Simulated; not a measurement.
# Re4N8, PBE: a self-consistent calculation at fixed positions

Program: an electronic-structure code (development build), plane waves with its own PAW datasets. The cell is strained, with displaced atoms. It was generated, and needn't be a real material.

## Input

Lengths are in Å, energies in eV and positions fractional. Keys for the starting density, mixing and convergence are left out.

```yaml
crystal:
  lattice:
    - [3.551454, 0.020636, -0.004614]
    - [0.03647, 6.266194, -0.015259]
    - [-1.780744, -0.021279, 4.515825]
  atoms:
    - { symbol: Re, position: [0.355803, 0.321848, 0.165952] }
    - { symbol: Re, position: [0.618382, 0.824906, 0.311829] }
    - { symbol: Re, position: [0.606814, 0.6587, 0.782491] }
    - { symbol: Re, position: [0.320737, 0.149455, 0.690486] }
    - { symbol: "N", position: [0.204627, 0.035583, 0.025584] }
    - { symbol: "N", position: [0.813862, 0.548552, 0.475392] }
    - { symbol: "N", position: [0.79584, 0.980106, 0.983168] }
    - { symbol: "N", position: [0.250226, 0.456384, 0.545468] }
    - { symbol: "N", position: [0.235809, 0.62571, 0.011896] }
    - { symbol: "N", position: [0.719558, 0.145496, 0.451454] }
    - { symbol: "N", position: [0.760946, 0.354063, 0.972719] }
    - { symbol: "N", position: [0.242652, 0.839129, 0.526117] }
kpoints:
  mp_grid: { grid: [5, 3, 4], shift: [0.0, 0.5, 0.0] }
magnetization:
  spin_polarized: false
scf:
  occupations: { method: fermi_dirac }
  lower_state_search: "off"
hamiltonian:
  pseudopotentials: { kind: paw }
  xc: pbe
basis:
  ecutwfc: 420
```

## Result

- Free energy: -46537.9509 eV per cell, -3878.1626 eV per atom (its zero depends on the PAW datasets)
- Energy extrapolated to zero smearing: -46537.9354 eV per cell
- Valence electrons: 100
- k-points at the start of the run: 31
- Spin: not polarised

Electrons near each atom are the smooth valence density's integral over a sphere (radii in Å: Re 1.40, N 1.02). The spheres may overlap, only waves up to 11 Å⁻¹ are summed, and the values aren't ionic charges.

| Atom | Electrons |
|---|---|
| Re 1 | 14.93 |
| Re 2 | 14.71 |
| Re 3 | 15.09 |
| Re 4 | 14.67 |
| N 5 | 5.49 |
| N 6 | 5.21 |
| N 7 | 5.24 |
| N 8 | 5.27 |
| N 9 | 5.18 |
| N 10 | 5.25 |
| N 11 | 5.18 |
| N 12 | 5.40 |

Long-wave Fourier components of the smooth valence density, as the integral over the cell of the density times exp(-iG·r), in electrons:

| h k l | d, Å | Re | Im |
|---|---|---|---|
| 0 1 0 | 6.266 | 0.27 | -0.13 |
| 0 0 1 | 4.513 | -0.07 | 1.53 |
| 0 1 -1 | 3.671 | -1.18 | -2.84 |
| 0 1 1 | 3.654 | -2.47 | -5.76 |
| 1 0 -1 | 3.307 | -1.61 | -1.86 |
| 1 0 0 | 3.302 | -19.7 | -3.79 |
| 0 2 0 | 3.133 | -7.74 | -3.52 |
| 1 1 -1 | 2.940 | -5.27 | 0.65 |
| 1 1 0 | 2.932 | -12.2 | -3.23 |
| 1 -1 0 | 2.910 | 13.6 | 1.41 |
| 1 -1 -1 | 2.910 | -2.94 | -2.14 |
| 0 2 -1 | 2.579 | -17.5 | -1.41 |
| 0 2 1 | 2.568 | 20.2 | 4.06 |
| 1 0 -2 | 2.298 | 31.5 | -0.35 |

This state isn't known to be the ground state.
